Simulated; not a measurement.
# Pd3YbB, PBEsol: a self-consistent calculation at fixed positions

Program: an electronic-structure code (development build), plane waves with its own PAW datasets. The cell is strained, with displaced atoms. It was generated, and needn't be a real material.

## Input

Lengths are in Å, energies in eV and positions fractional. Keys for the starting density, mixing and convergence are left out.

```yaml
crystal:
  lattice:
    - [4.159785, 0.012524, -0.10628]
    - [0.012524, 4.122525, 0.023392]
    - [-0.10628, 0.023392, 4.095765]
  atoms:
    - { symbol: Pd, position: [0.018724, 0.501352, 0.502091] }
    - { symbol: Pd, position: [0.51287, 0.982735, 0.50106] }
    - { symbol: Pd, position: [0.496701, 0.459599, 0.994629] }
    - { symbol: Yb, position: [0.005875, 0.997596, 0.000709] }
    - { symbol: B, position: [0.512763, 0.496708, 0.520668] }
kpoints:
  mp_grid: { grid: [4, 5, 5], shift: [0.0, 0.0, 0.5] }
magnetization:
  spin_polarized: false
scf:
  occupations: { method: cold, width: 0.0385 }
  lower_state_search: "off"
hamiltonian:
  pseudopotentials: { kind: paw }
  xc: pbesol
basis:
  ecutwfc: 420
```

## Result

- Free energy: -34551.5658 eV per cell, -6910.3132 eV per atom (its zero depends on the PAW datasets)
- Energy extrapolated to zero smearing: -34551.5657 eV per cell
- Valence electrons: 81
- k-points at the start of the run: 51
- Spin: not polarised

Electrons near each atom are the smooth valence density's integral over a sphere (radii in Å: Pd 1.40, Yb 1.40, B 1.15). The spheres may overlap, only waves up to 11 Å⁻¹ are summed, and the values aren't ionic charges.

| Atom | Electrons |
|---|---|
| Pd 1 | 17.66 |
| Pd 2 | 17.69 |
| Pd 3 | 17.71 |
| Yb 4 | 22.25 |
| B 5 | 3.52 |

Long-wave Fourier components of the smooth valence density, as its integral over the cell times exp(-iG·r), in electrons:

| h k l | d, Å | Re | Im |
|---|---|---|---|
| 1 0 0 | 4.156 | 3.05 | -1.37 |
| 0 1 0 | 4.122 | 3.49 | -1.65 |
| 0 0 1 | 4.091 | 3.12 | 0.94 |
| 1 0 -1 | 2.994 | 6.17 | 0.06 |
| 1 1 0 | 2.936 | 5.75 | 3.79 |
| 0 1 1 | 2.921 | 6.61 | -4.65 |
| 1 -1 0 | 2.917 | 6.01 | -0.20 |
| 0 1 -1 | 2.887 | 6.38 | -3.20 |
| 1 0 1 | 2.843 | 6.02 | -1.06 |
| 1 -1 -1 | 2.427 | 41.2 | -5.87 |
| 1 1 -1 | 2.418 | 41.3 | 1.19 |
| 1 1 1 | 2.354 | 40.0 | 1.52 |
| 1 -1 1 | 2.327 | 39.6 | -5.24 |
| 2 0 0 | 2.078 | 35.9 | -3.75 |

This state isn't known to be the ground state.
